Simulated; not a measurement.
# LuBi2O4Br, PBE: a self-consistent calculation at fixed positions

Program: an electronic-structure code (development build), plane waves with its own PAW datasets. The cell is strained, with displaced atoms. It was generated, and needn't be a real material.

## Input

Lengths are in Å, energies in eV and positions fractional. Keys for the starting density, mixing and convergence are left out.

```yaml
crystal:
  lattice:
    - [3.909342, 0.032096, -0.14118]
    - [0.032096, 3.973648, -0.050074]
    - [-0.335234, -0.118902, 9.125106]
  atoms:
    - { symbol: Lu, position: [0.995166, 0.997196, 0.9954] }
    - { symbol: Bi, position: [0.505571, 0.517892, 0.731794] }
    - { symbol: Bi, position: [0.511168, 0.500559, 0.266099] }
    - { symbol: O, position: [0.504379, 0.996388, 0.85746] }
    - { symbol: O, position: [0.986047, 0.509527, 0.851915] }
    - { symbol: O, position: [0.501454, 0.002431, 0.143957] }
    - { symbol: O, position: [0.998721, 0.486338, 0.15049] }
    - { symbol: Br, position: [0.991836, 0.008605, 0.502456] }
kpoints:
  mp_grid: { grid: [5, 5, 2], shift: [0.5, 0.0, 0.5] }
magnetization:
  spin_polarized: false
scf:
  occupations: { method: fermi_dirac }
  lower_state_search: "off"
hamiltonian:
  pseudopotentials: { kind: paw }
  xc: pbe
basis:
  ecutwfc: 420
```

## Result

- Free energy: -44583.7851 eV per cell, -5572.9731 eV per atom (its zero depends on the PAW datasets)
- Energy extrapolated to zero smearing: -44583.7851 eV per cell
- Valence electrons: 86
- k-points at the start of the run: 25
- Spin: not polarised

Electrons near each atom are the smooth valence density's integral over a sphere (radii in Å: Lu 1.40, Bi 1.40, O 0.95, Br 1.40). The spheres may overlap, only waves up to 11 Å⁻¹ are summed, and the values aren't ionic charges.

| Atom | Electrons |
|---|---|
| Lu 1 | 22.90 |
| Bi 2 | 12.73 |
| Bi 3 | 12.72 |
| O 4 | 5.69 |
| O 5 | 5.70 |
| O 6 | 5.67 |
| O 7 | 5.68 |
| Br 8 | 6.06 |

Long-wave Fourier components of the smooth valence density, as its integral over the cell times exp(-iG·r), in electrons:

| h k l | d, Å | Re | Im |
|---|---|---|---|
| 0 0 1 | 9.105 | 28.5 | 0.66 |
| 0 0 2 | 4.553 | -1.41 | 0.82 |
| 0 1 0 | 3.972 | 4.24 | 1.16 |
| 1 0 0 | 3.901 | 4.16 | 2.51 |
| 1 0 -1 | 3.684 | 17.0 | 0.11 |
| 0 1 -1 | 3.674 | 19.3 | -0.31 |
| 0 1 1 | 3.608 | 15.8 | 1.06 |
| 1 0 1 | 3.495 | 16.6 | 1.24 |
| 1 0 -2 | 3.074 | 36.0 | -1.40 |
| 0 0 3 | 3.035 | 2.55 | 2.06 |
| 0 1 -2 | 3.030 | 36.9 | -1.75 |
| 0 1 2 | 2.957 | 34.9 | 0.38 |
| 1 0 2 | 2.862 | 32.7 | 0.82 |
| 1 1 0 | 2.804 | 16.1 | -1.21 |

This state isn't known to be the ground state.
